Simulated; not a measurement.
# Ni3S2, a composed functional: a self-consistent calculation at fixed positions

Program: an electronic-structure code (development build), plane waves with its own PAW datasets. The cell is a known structure type with other elements put in, then strained and with its atoms displaced. It was generated, and needn't be a real material.

## Input

Lengths are in Å, energies in eV and positions fractional. Keys for the starting density, mixing and convergence are left out.

```yaml
crystal:
  lattice:
    - [2.849361, 1.665209, 2.315169]
    - [-2.855057, 1.641584, 2.339291]
    - [-0.023308, -3.331924, 2.345331]
  atoms:
    - { symbol: Ni, position: [0.251456, 0.725248, 0.005483] }
    - { symbol: Ni, position: [0.994375, 0.258348, 0.742205] }
    - { symbol: Ni, position: [0.757605, 0.978608, 0.25391] }
    - { symbol: S, position: [0.231517, 0.265947, 0.265357] }
    - { symbol: S, position: [0.728471, 0.772714, 0.72728] }
kpoints:
  mp_grid: { grid: [5, 5, 5], shift: [0.5, 0.5, 0.5] }
magnetization:
  spin_polarized: false
scf:
  occupations: { method: fermi_dirac }
  lower_state_search: "off"
hamiltonian:
  pseudopotentials: { kind: paw }
  xc: { exchange: slater, correlation: pbe }
basis:
  ecutwfc: 420
```

## Result

- Free energy: -18937.5093 eV per cell, -3787.5019 eV per atom (its zero depends on the PAW datasets)
- Energy extrapolated to zero smearing: -18937.4712 eV per cell
- Valence electrons: 66
- k-points at the start of the run: 63
- Spin: not polarised

Electrons near each atom are the smooth valence density's integral over a sphere (radii in Å: Ni 1.38, S 1.32). The spheres may overlap, only waves up to 11 Å⁻¹ are summed, and the values aren't ionic charges.

| Atom | Electrons |
|---|---|
| Ni 1 | 18.10 |
| Ni 2 | 18.12 |
| Ni 3 | 18.19 |
| S 4 | 5.61 |
| S 5 | 5.62 |

Long-wave Fourier components of the smooth valence density, as its integral over the cell times exp(-iG·r), in electrons:

| h k l | d, Å | Re | Im |
|---|---|---|---|
| 0 0 1 | 4.074 | 13.2 | -0.56 |
| 0 1 0 | 4.040 | 12.0 | 1.86 |
| 1 0 0 | 4.031 | 15.7 | 0.50 |
| 1 0 -1 | 2.882 | -8.57 | -25.8 |
| 0 1 1 | 2.876 | 8.54 | 0.40 |
| 0 1 -1 | 2.861 | -13.3 | 26.7 |
| 1 1 0 | 2.855 | 7.17 | 1.89 |
| 1 -1 0 | 2.852 | -7.39 | 29.4 |
| 1 0 1 | 2.850 | 7.03 | -1.69 |
| 1 -1 -1 | 2.349 | -11.8 | 3.77 |
| 1 1 -1 | 2.343 | -11.5 | 1.60 |
| 1 1 1 | 2.333 | 35.3 | 2.41 |
| 1 -1 1 | 2.324 | -12.0 | -1.79 |
| 0 0 2 | 2.037 | -12.2 | -1.32 |

This state isn't known to be the ground state.
